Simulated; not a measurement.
# Si4, a composed functional: a self-consistent calculation at fixed positions

Program: an electronic-structure code (development build), plane waves with its own PAW datasets. The cell is disordered. It was generated, and needn't be a real material.

## Input

Lengths are in Å, energies in eV and positions fractional. Keys for the starting density, mixing and convergence are left out.

```yaml
crystal:
  lattice:
    - [4.296744, 0.570033, -0.221588]
    - [-0.721007, 3.744644, 0.16214]
    - [-0.744695, -0.299363, 3.731382]
  atoms:
    - { symbol: Si, position: [0.322505, 0.372022, 0.598048] }
    - { symbol: Si, position: [0.28374, 0.794116, 0.086979] }
    - { symbol: Si, position: [0.783899, 0.000725, 0.697359] }
    - { symbol: Si, position: [0.775027, 0.463446, 0.225087] }
kpoints:
  mp_grid: { grid: [4, 5, 5], shift: [0.5, 0.5, 0.5] }
magnetization:
  spin_polarized: false
scf:
  occupations: { method: fermi_dirac }
  lower_state_search: "off"
hamiltonian:
  pseudopotentials: { kind: paw }
  xc:
    exchange: { pbe: { weight: 1.0, kappa: 0.578, mu: 0.2672 } }
    correlation: lyp
basis:
  ecutwfc: 420
```

## Result

- Free energy: -2561.4645 eV per cell, -640.3661 eV per atom (its zero depends on the PAW datasets)
- Energy extrapolated to zero smearing: -2561.4337 eV per cell
- Valence electrons: 16
- k-points at the start of the run: 50
- Spin: not polarised

Electrons near each atom are the smooth valence density's integral over a sphere (radii in Å: Si 1.40). The spheres may overlap, only waves up to 11 Å⁻¹ are summed, and the values aren't ionic charges.

| Atom | Electrons |
|---|---|
| Si 1 | 3.50 |
| Si 2 | 3.47 |
| Si 3 | 3.43 |
| Si 4 | 3.49 |

Long-wave Fourier components of the smooth valence density, as its integral over the cell times exp(-iG·r), in electrons:

| h k l | d, Å | Re | Im |
|---|---|---|---|
| 1 0 0 | 4.190 | -0.58 | 0.18 |
| 0 1 0 | 3.809 | -0.73 | 0.02 |
| 0 0 1 | 3.692 | -0.23 | 0.02 |
| 1 0 -1 | 3.202 | 0.09 | -0.23 |
| 1 -1 0 | 2.910 | -0.24 | 0.31 |
| 1 1 0 | 2.736 | 0.72 | 0.40 |
| 0 1 -1 | 2.670 | -0.29 | 0.01 |
| 0 1 1 | 2.632 | 0.73 | 1.96 |
| 1 -1 -1 | 2.495 | 0.16 | -1.29 |
| 1 0 1 | 2.476 | 0.13 | -0.20 |
| 1 1 -1 | 2.410 | 1.72 | -0.52 |
| 1 -1 1 | 2.121 | -0.46 | 0.10 |
| 2 0 0 | 2.095 | -0.43 | 0.25 |
| 2 0 -1 | 2.060 | 0.02 | -0.06 |

This state isn't known to be the ground state.
